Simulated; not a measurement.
# H2Cl4O8, a composed functional: a self-consistent calculation at fixed positions

Program: an electronic-structure code (development build), plane waves with its own PAW datasets. The cell is a known structure type with other elements put in, at an estimated volume, with no exact symmetry. It was generated, and needn't be a real material.

## Input

Lengths are in Å, energies in eV and positions fractional. Keys for the starting density, mixing and convergence are left out.

```yaml
crystal:
  lattice:
    - [5.49426769, -0.00323809, 0.02187299]
    - [2.75058599, -5.83874862, -0.01499155]
    - [-0.02186901, -0.02431347, -5.44775246]
  atoms:
    - { symbol: H, position: [0.242673, 0.492286, 0.742408] }
    - { symbol: H, position: [0.763532, 0.482426, 0.256026] }
    - { symbol: Cl, position: [0.587491, 0.850699, 0.732022] }
    - { symbol: Cl, position: [0.90711, 0.153913, 0.745422] }
    - { symbol: Cl, position: [0.437173, 0.142666, 0.257884] }
    - { symbol: Cl, position: [0.079519, 0.836661, 0.242352] }
    - { symbol: O, position: [0.469893, 0.702664, 0.882158] }
    - { symbol: O, position: [0.008551, 0.303317, 0.882721] }
    - { symbol: O, position: [0.712775, 0.281973, 0.592845] }
    - { symbol: O, position: [0.785861, 0.702494, 0.600809] }
    - { symbol: O, position: [0.512499, 0.290226, 0.087737] }
    - { symbol: O, position: [0.976578, 0.697132, 0.092514] }
    - { symbol: O, position: [0.311342, 0.710188, 0.405994] }
    - { symbol: O, position: [0.192983, 0.282056, 0.391893] }
kpoints:
  mp_grid: { grid: [4, 3, 4], shift: [0.0, 0.5, 0.5] }
magnetization:
  spin_polarized: false
scf:
  occupations: { method: fermi_dirac }
  lower_state_search: "off"
hamiltonian:
  pseudopotentials: { kind: paw }
  xc: { exchange: r2scan, correlation: pbe }
basis:
  ecutwfc: 500
```

## Result

- Free energy: -8882.6958 eV per cell, -634.4783 eV per atom (its zero depends on the PAW datasets)
- Energy extrapolated to zero smearing: -8882.5738 eV per cell
- Valence electrons: 78
- k-points at the start of the run: 24
- Spin: not polarised

Electrons near each atom are the smooth valence density's integral over a sphere (radii in Å: H 0.66, Cl 1.28, O 0.95). The spheres may overlap, only waves up to 11 Å⁻¹ are summed, and the values aren't ionic charges.

| Atom | Electrons |
|---|---|
| H 1 | 0.34 |
| H 2 | 0.34 |
| Cl 3 | 8.44 |
| Cl 4 | 8.75 |
| Cl 5 | 8.00 |
| Cl 6 | 7.99 |
| O 7 | 5.68 |
| O 8 | 5.81 |
| O 9 | 6.18 |
| O 10 | 6.18 |
| O 11 | 5.81 |
| O 12 | 5.82 |
| O 13 | 5.85 |
| O 14 | 5.88 |

Long-wave Fourier components of the smooth valence density, as its integral over the cell times exp(-iG·r), in electrons:

| h k l | d, Å | Re | Im |
|---|---|---|---|
| 0 1 0 | 5.837 | -0.78 | -0.04 |
| 0 0 1 | 5.447 | -1.19 | 1.19 |
| 1 1 0 | 4.973 | -0.34 | -0.51 |
| 1 0 0 | 4.969 | -0.40 | 1.35 |
| 0 1 1 | 4.000 | -1.39 | -0.66 |
| 0 1 -1 | 3.965 | -1.06 | 0.57 |
| 1 0 -1 | 3.691 | 16.8 | -0.73 |
| 1 1 -1 | 3.679 | -15.7 | 1.62 |
| 1 1 1 | 3.667 | 15.8 | 3.32 |
| 1 0 1 | 3.651 | -15.0 | -0.70 |
| 1 2 0 | 3.177 | 0.49 | 0.92 |
| 1 -1 0 | 3.174 | -1.92 | 0.98 |
| 0 2 0 | 2.918 | -32.2 | -1.45 |
| 1 -1 -1 | 2.756 | 16.5 | -1.68 |

This state isn't known to be the ground state.
